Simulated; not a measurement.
# TlHgRu2, PBE: a self-consistent calculation at fixed positions

Program: an electronic-structure code (development build), plane waves with its own PAW datasets. The cell is a known structure type with other elements put in, then strained and with its atoms displaced. It was generated, and needn't be a real material.

## Input

Lengths are in Å, energies in eV and positions fractional. Keys for the starting density, mixing and convergence are left out.

```yaml
crystal:
  lattice:
    - [3.209561, 1.86221, -0.004347]
    - [3.212928, -1.867997, -0.012363]
    - [0.156416, -0.013768, -6.379838]
  atoms:
    - { symbol: Tl, position: [0.960654, 0.966715, 0.021301] }
    - { symbol: Hg, position: [0.552953, 0.475809, 0.475667] }
    - { symbol: Ru, position: [0.30637, 0.315373, 0.21389], spin: 2, spin_axis: [0.96897, 0.13799, 0.20506] }
    - { symbol: Ru, position: [0.704428, 0.641863, 0.820294], spin: 2, spin_axis: [-0.62131, 0.21252, -0.75419] }
kpoints:
  mp_grid: { grid: [6, 6, 3], shift: [0.0, 0.0, 0.5] }
magnetization:
  noncollinear: true
  spin_orbit: false
scf:
  occupations: { method: fermi_dirac, width: 0.144 }
hamiltonian:
  pseudopotentials: { kind: paw }
  xc: pbe
basis:
  ecutwfc: 420
```

## Result

- Free energy: -37005.9276 eV per cell, -9251.4819 eV per atom (its zero depends on the PAW datasets)
- Energy extrapolated to zero smearing: -37005.7175 eV per cell
- Valence electrons: 65
- k-points at the start of the run: 56
- Spin: spinor wavefunctions
- Total spin moment of the cell: about (0.0, 0.0, 0.0) μB

Electrons near each atom are the smooth valence density's integral over a sphere (radii in Å: Tl 1.40, Hg 1.40, Ru 1.40). The spheres may overlap, only waves up to 11 Å⁻¹ are summed, and the values aren't ionic charges. The spin moments are the program's own, under a smooth weight round each atom that overlaps its neighbours', so an atom can show some of a neighbour's spin and they needn't add up to the total.

| Atom | Electrons | Spin moment (x, y, z), μB |
|---|---|---|
| Tl 1 | 12.14 | 0.00, 0.00, 0.00 |
| Hg 2 | 19.08 | 0.00, 0.00, 0.00 |
| Ru 3 | 15.74 | 0.00, 0.00, -0.01 |
| Ru 4 | 15.33 | 0.00, 0.01, -0.01 |

Long-wave Fourier components of the smooth valence density, as its integral over the cell times exp(-iG·r), in electrons:

| h k l | d, Å | Re | Im |
|---|---|---|---|
| 0 0 1 | 6.379 | 2.66 | -5.18 |
| 0 1 0 | 3.228 | -16.4 | -1.91 |
| 1 0 0 | 3.223 | -11.8 | 6.33 |
| 1 1 0 | 3.210 | 6.38 | -0.41 |
| 0 0 2 | 3.190 | 3.95 | 5.39 |
| 0 1 1 | 2.900 | -0.18 | 3.67 |
| 1 1 1 | 2.899 | 3.65 | 2.38 |
| 1 0 1 | 2.888 | -0.09 | 1.26 |
| 1 0 -1 | 2.865 | 31.3 | -2.09 |
| 0 1 -1 | 2.860 | 29.5 | 4.98 |
| 1 1 -1 | 2.837 | -22.7 | 3.96 |
| 1 1 2 | 2.294 | 27.9 | 0.45 |
| 0 1 2 | 2.289 | -5.41 | -4.27 |
| 1 0 2 | 2.278 | -9.31 | 1.38 |

This state isn't known to be the ground state.
